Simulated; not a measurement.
# Bi4Pr3Au2Te, PBE: a self-consistent calculation at fixed positions

Program: an electronic-structure code (development build), plane waves with its own PAW datasets. The cell is a stack of two films. It was generated, and needn't be a real material.

## Input

Lengths are in Å, energies in eV and positions fractional. Keys for the starting density, mixing and convergence are left out.

```yaml
crystal:
  lattice:
    - [4.513067, 0.034334, -0.021753]
    - [-0.034334, -4.504384, -0.038901]
    - [-0.066448, 0.118831, 13.9183]
  atoms:
    - { symbol: Bi, position: [0.326594, 0.33287, 0.346212] }
    - { symbol: Bi, position: [0.806681, 0.868488, 0.603008] }
    - { symbol: Pr, position: [0.81754, 0.917488, 0.2901] }
    - { symbol: Pr, position: [0.280323, 0.394917, 0.640537] }
    - { symbol: Bi, position: [0.308815, 0.855981, 0.091758] }
    - { symbol: Bi, position: [0.814703, 0.385124, 0.104529] }
    - { symbol: Au, position: [0.326661, 0.828664, 0.449371] }
    - { symbol: Au, position: [0.812204, 0.343568, 0.46118] }
    - { symbol: Te, position: [0.374838, 0.795776, 0.886752] }
    - { symbol: Pr, position: [0.904484, 0.267804, 0.887479] }
kpoints:
  mp_grid: { grid: [4, 4, 2], shift: [0.0, 0.5, 0.5] }
magnetization:
  spin_polarized: false
scf:
  occupations: { method: fermi_dirac }
  lower_state_search: "off"
hamiltonian:
  pseudopotentials: { kind: paw }
  xc: pbe
basis:
  ecutwfc: 420
```

## Result

- Free energy: -103670.8858 eV per cell, -10367.0886 eV per atom (its zero depends on the PAW datasets)
- Energy extrapolated to zero smearing: -103670.1366 eV per cell
- Valence electrons: 153
- k-points at the start of the run: 16
- Spin: not polarised

Electrons near each atom are the smooth valence density's integral over a sphere (radii in Å: Bi 1.40, Pr 1.40, Au 1.40, Te 1.40). The spheres may overlap, only waves up to 11 Å⁻¹ are summed, and the values aren't ionic charges.

| Atom | Electrons |
|---|---|
| Bi 1 | 13.14 |
| Bi 2 | 12.97 |
| Pr 3 | 10.50 |
| Pr 4 | 10.43 |
| Bi 5 | 12.89 |
| Bi 6 | 12.95 |
| Au 7 | 17.98 |
| Au 8 | 17.96 |
| Te 9 | 14.22 |
| Pr 10 | 10.45 |

Long-wave Fourier components of the smooth valence density, as its integral over the cell times exp(-iG·r), in electrons:

| h k l | d, Å | Re | Im |
|---|---|---|---|
| 0 0 1 | 13.916 | -21.6 | -14.4 |
| 0 0 2 | 6.958 | 28.9 | 12.7 |
| 0 0 3 | 4.639 | -9.00 | -7.66 |
| 1 0 0 | 4.513 | -1.78 | -3.41 |
| 0 1 0 | 4.503 | 2.56 | 2.96 |
| 0 1 -1 | 4.307 | 7.36 | 5.22 |
| 1 0 -1 | 4.305 | -2.18 | -4.62 |
| 1 0 1 | 4.280 | 1.89 | -2.67 |
| 0 1 1 | 4.263 | -3.54 | 4.15 |
| 0 1 -2 | 3.811 | -5.87 | 1.97 |
| 1 0 -2 | 3.803 | -13.0 | 9.02 |
| 1 0 2 | 3.769 | 11.0 | -7.76 |
| 0 1 2 | 3.751 | 2.55 | 6.24 |
| 0 0 4 | 3.479 | -36.8 | 3.36 |

This state isn't known to be the ground state.
